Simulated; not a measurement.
# Sb4As2S3, r2SCAN: a self-consistent calculation at fixed positions

Program: an electronic-structure code (development build), plane waves with its own PAW datasets. The cell is a crystal's, with a point defect. It was generated, and needn't be a real material.

## Input

Lengths are in Å, energies in eV and positions fractional. Keys for the starting density, mixing and convergence are left out.

```yaml
crystal:
  lattice:
    - [0.02343, 3.974088, -0.059287]
    - [5.357505, -1.955234, 0.006589]
    - [0.013059, 2.155936, -11.431358]
  atoms:
    - { symbol: Sb, position: [0.993225, 0.719465, 0.823548] }
    - { symbol: Sb, position: [0.993812, 0.264654, 0.218637] }
    - { symbol: Sb, position: [0.800672, 0.233257, 0.605163] }
    - { symbol: Sb, position: [0.124843, 0.796816, 0.388567] }
    - { symbol: As, position: [0.463449, 0.757791, 0.97984] }
    - { symbol: As, position: [0.648774, 0.205446, 0.004932] }
    - { symbol: S, position: [0.233699, 0.181143, 0.767535] }
    - { symbol: S, position: [0.639615, 0.782706, 0.593746] }
    - { symbol: S, position: [0.457893, 0.205986, 0.414005] }
kpoints:
  mp_grid: { grid: [5, 4, 2], shift: [0.0, 0.0, 0.5] }
magnetization:
  spin_polarized: false
scf:
  occupations: { method: gaussian, width: 0.0797 }
  lower_state_search: "off"
hamiltonian:
  pseudopotentials: { kind: paw }
  xc: r2scan
total_charge: -2
basis:
  ecutwfc: 500
```

## Result

- Free energy: -38425.3372 eV per cell, -4269.4819 eV per atom (its zero depends on the PAW datasets)
- Energy extrapolated to zero smearing: -38425.3286 eV per cell
- Valence electrons: 110
- k-points at the start of the run: 20
- Spin: not polarised

Electrons near each atom are the smooth valence density's integral over a sphere (radii in Å: Sb 1.40, As 1.40, S 1.32). The spheres may overlap, only waves up to 11 Å⁻¹ are summed, and the values aren't ionic charges.

| Atom | Electrons |
|---|---|
| Sb 1 | 13.13 |
| Sb 2 | 12.98 |
| Sb 3 | 13.07 |
| Sb 4 | 13.16 |
| As 5 | 14.14 |
| As 6 | 13.94 |
| S 7 | 5.36 |
| S 8 | 5.37 |
| S 9 | 5.48 |

Long-wave Fourier components of the smooth valence density, as its integral over the cell times exp(-iG·r), in electrons:

| h k l | d, Å | Re | Im |
|---|---|---|---|
| 0 0 1 | 11.398 | 6.91 | 5.53 |
| 0 0 2 | 5.699 | 11.4 | 8.70 |
| 0 1 0 | 5.369 | 9.72 | -4.22 |
| 0 1 1 | 4.865 | -12.3 | 2.50 |
| 0 1 -1 | 4.849 | 7.74 | 4.03 |
| 0 1 2 | 3.916 | -23.1 | 6.80 |
| 0 1 -2 | 3.900 | 34.8 | 4.48 |
| 0 0 3 | 3.799 | 15.1 | 7.04 |
| 1 0 1 | 3.708 | -22.9 | -1.12 |
| 1 -1 1 | 3.679 | 2.06 | 10.1 |
| 1 0 0 | 3.674 | 8.09 | 7.98 |
| 1 -1 0 | 3.648 | -25.1 | 0.41 |
| 1 0 2 | 3.395 | -11.9 | 15.1 |
| 1 -1 2 | 3.370 | 9.78 | 5.35 |

This state isn't known to be the ground state.
